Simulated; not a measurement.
# Li3Yb, r2SCAN: a self-consistent calculation at fixed positions

Program: an electronic-structure code (development build), plane waves with its own PAW datasets. The cell is a known structure type with other elements put in, at an estimated volume. It was generated, and needn't be a real material.

## Input

Lengths are in Å, energies in eV and positions fractional. Keys for the starting density, mixing and convergence are left out.

```yaml
crystal:
  lattice:
    - [3.77761723, 0.0, 0.0]
    - [0.0, 3.77761723, 0.0]
    - [0.0, 0.0, 3.77761723]
  atoms:
    - { symbol: Li, position: [0.0, 0.5, 0.5] }
    - { symbol: Li, position: [0.5, 0.0, 0.5] }
    - { symbol: Li, position: [0.5, 0.5, 0.0] }
    - { symbol: Yb, position: [0.0, 0.0, 0.0] }
kpoints:
  mp_grid: { grid: [5, 5, 5], shift: [0.0, 0.0, 0.0] }
magnetization:
  spin_polarized: false
scf:
  occupations: { method: fermi_dirac }
  lower_state_search: standard
hamiltonian:
  pseudopotentials: { kind: paw }
  xc: r2scan
basis:
  ecutwfc: 500
```

## Result

- Free energy: -14417.6456 eV per cell, -3604.4114 eV per atom (its zero depends on the PAW datasets)
- Energy extrapolated to zero smearing: -14417.5703 eV per cell
- Valence electrons: 33
- k-points at the start of the run: 10
- Spin: not polarised

Electrons near each atom are the smooth valence density's integral over a sphere (radii in Å: Li 1.40, Yb 1.40). The spheres may overlap, only waves up to 11 Å⁻¹ are summed, and the values aren't ionic charges.

| Atom | Electrons |
|---|---|
| Li 1 | 3.13 |
| Li 2 | 3.13 |
| Li 3 | 3.13 |
| Yb 4 | 22.38 |

Long-wave Fourier components of the smooth valence density, as its integral over the cell times exp(-iG·r), in electrons:

| h k l | d, Å | Re | Im |
|---|---|---|---|
| 0 0 1 | 3.778 | 16.4 | 0.00 |
| 0 1 0 | 3.778 | 16.4 | 0.00 |
| 1 0 0 | 3.778 | 16.4 | 0.00 |
| 0 1 1 | 2.671 | 13.6 | 0.00 |
| 0 1 -1 | 2.671 | 13.6 | 0.00 |
| 1 0 1 | 2.671 | 13.6 | 0.00 |
| 1 0 -1 | 2.671 | 13.6 | 0.00 |
| 1 1 0 | 2.671 | 13.6 | 0.00 |
| 1 -1 0 | 2.671 | 13.6 | 0.00 |
| 1 1 1 | 2.181 | 17.5 | 0.00 |
| 1 1 -1 | 2.181 | 17.5 | 0.00 |
| 1 -1 1 | 2.181 | 17.5 | 0.00 |
| 1 -1 -1 | 2.181 | 17.5 | 0.00 |
| 0 0 2 | 1.889 | 15.7 | 0.00 |

This state isn't known to be the ground state.
